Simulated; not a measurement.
# Nd2Mo2As2O2, r2SCAN: a self-consistent calculation at fixed positions

Program: an electronic-structure code (development build), plane waves with its own PAW datasets. The cell is a known structure type with other elements put in, at an estimated volume. It was generated, and needn't be a real material.

## Input

Lengths are in Å, energies in eV and positions fractional. Keys for the starting density, mixing and convergence are left out.

```yaml
crystal:
  lattice:
    - [3.997411, 0.0, 0.0]
    - [0.0, 3.997411, 0.0]
    - [0.0, 0.0, 8.937284]
  atoms:
    - { symbol: Nd, position: [0.25, 0.25, 0.1346] }
    - { symbol: Nd, position: [0.75, 0.75, 0.8654] }
    - { symbol: Mo, position: [0.75, 0.25, 0.5] }
    - { symbol: Mo, position: [0.25, 0.75, 0.5] }
    - { symbol: As, position: [0.25, 0.25, 0.6688] }
    - { symbol: As, position: [0.75, 0.75, 0.3312] }
    - { symbol: O, position: [0.75, 0.25, 0.0] }
    - { symbol: O, position: [0.25, 0.75, 0.0] }
kpoints:
  mp_grid: { grid: [5, 5, 2], shift: [0.5, 0.5, 0.0] }
magnetization:
  spin_polarized: false
scf:
  occupations: { method: fermi_dirac, width: 0.0275 }
  lower_state_search: standard
hamiltonian:
  pseudopotentials: { kind: paw }
  xc: r2scan
basis:
  ecutwfc: 500
```

## Result

- Free energy: -35495.8056 eV per cell, -4436.9757 eV per atom (its zero depends on the PAW datasets)
- Energy extrapolated to zero smearing: -35495.7730 eV per cell
- Valence electrons: 98
- k-points at the start of the run: 26 (the crystal's symmetry wasn't imposed)
- Spin: not polarised

Electrons near each atom are the smooth valence density's integral over a sphere (radii in Å: Nd 1.40, Mo 1.40, As 1.40, O 0.95). The spheres may overlap, only waves up to 11 Å⁻¹ are summed, and the values aren't ionic charges.

| Atom | Electrons |
|---|---|
| Nd 1 | 11.54 |
| Nd 2 | 11.54 |
| Mo 3 | 12.86 |
| Mo 4 | 12.86 |
| As 5 | 14.54 |
| As 6 | 14.54 |
| O 7 | 5.73 |
| O 8 | 5.73 |

Long-wave Fourier components of the smooth valence density, as its integral over the cell times exp(-iG·r), in electrons:

| h k l | d, Å | Re | Im |
|---|---|---|---|
| 0 0 1 | 8.937 | -11.5 | 0.00 |
| 0 0 2 | 4.469 | 16.5 | 0.00 |
| 0 1 1 | 3.649 | 7.65 | 0.00 |
| 0 1 -1 | 3.649 | -7.68 | 0.00 |
| 1 0 1 | 3.649 | 7.65 | 0.00 |
| 1 0 -1 | 3.649 | -7.68 | 0.00 |
| 0 1 2 | 2.979 | -29.9 | 0.00 |
| 0 1 -2 | 2.979 | 29.9 | 0.00 |
| 1 0 2 | 2.979 | -29.9 | 0.00 |
| 1 0 -2 | 2.979 | 29.9 | 0.00 |
| 0 0 3 | 2.979 | 3.16 | 0.00 |
| 1 1 0 | 2.827 | -8.30 | 0.00 |
| 1 -1 0 | 2.827 | 8.31 | 0.00 |
| 1 1 1 | 2.695 | -3.54 | 0.00 |

This state isn't known to be the ground state.
